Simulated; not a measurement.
# HoS2Zn, a composed functional: a self-consistent calculation at fixed positions

Program: an electronic-structure code (development build), plane waves with its own PAW datasets. The cell is a known structure type with other elements put in, at an estimated volume. It was generated, and needn't be a real material.

## Input

Lengths are in Å, energies in eV and positions fractional. Keys for the starting density, mixing and convergence are left out.

```yaml
crystal:
  lattice:
    - [1.811279, 3.137224, 0.0]
    - [-1.811279, 3.137224, 0.0]
    - [0.0, -2.091482, 6.832942]
  atoms:
    - { symbol: Ho, position: [0.5, 0.5, 0.5] }
    - { symbol: S, position: [0.2309, 0.2309, 0.6927] }
    - { symbol: S, position: [0.7691, 0.7691, 0.3073] }
    - { symbol: Zn, position: [0.0, 0.0, 0.0] }
kpoints:
  mp_grid: { grid: [6, 6, 3], shift: [0.0, 0.0, 0.0] }
magnetization:
  spin_polarized: false
scf:
  occupations: { method: fermi_dirac }
  lower_state_search: standard
hamiltonian:
  pseudopotentials: { kind: paw }
  xc: { exchange: r2scan, correlation: pbe }
basis:
  ecutwfc: 500
```

## Result

- Free energy: -16466.5004 eV per cell, -4116.6251 eV per atom (its zero depends on the PAW datasets)
- Energy extrapolated to zero smearing: -16466.3274 eV per cell
- Valence electrons: 45
- k-points at the start of the run: 34
- Spin: not polarised

Electrons near each atom are the smooth valence density's integral over a sphere (radii in Å: Ho 1.40, S 1.32, Zn 1.40). The spheres may overlap, only waves up to 11 Å⁻¹ are summed, and the values aren't ionic charges.

| Atom | Electrons |
|---|---|
| Ho 1 | 19.40 |
| S 2 | 5.62 |
| S 3 | 5.62 |
| Zn 4 | 10.71 |

Long-wave Fourier components of the smooth valence density, as its integral over the cell times exp(-iG·r), in electrons:

| h k l | d, Å | Re | Im |
|---|---|---|---|
| 0 0 1 | 6.833 | -11.6 | 0.00 |
| 0 0 2 | 3.417 | 18.8 | 0.00 |
| 0 1 0 | 3.101 | -4.60 | 0.00 |
| 1 0 0 | 3.101 | -4.60 | 0.00 |
| 1 1 -1 | 3.101 | -4.59 | 0.00 |
| 0 1 -1 | 3.000 | 16.7 | 0.00 |
| 1 0 -1 | 3.000 | 16.7 | 0.00 |
| 1 1 0 | 3.000 | 16.7 | 0.00 |
| 1 1 -2 | 2.676 | 24.1 | 0.00 |
| 0 1 1 | 2.676 | 24.1 | 0.00 |
| 1 0 1 | 2.676 | 24.1 | 0.00 |
| 0 1 -2 | 2.491 | -2.08 | 0.00 |
| 1 0 -2 | 2.491 | -2.08 | 0.00 |
| 1 1 1 | 2.491 | -2.08 | 0.00 |

This state isn't known to be the ground state.
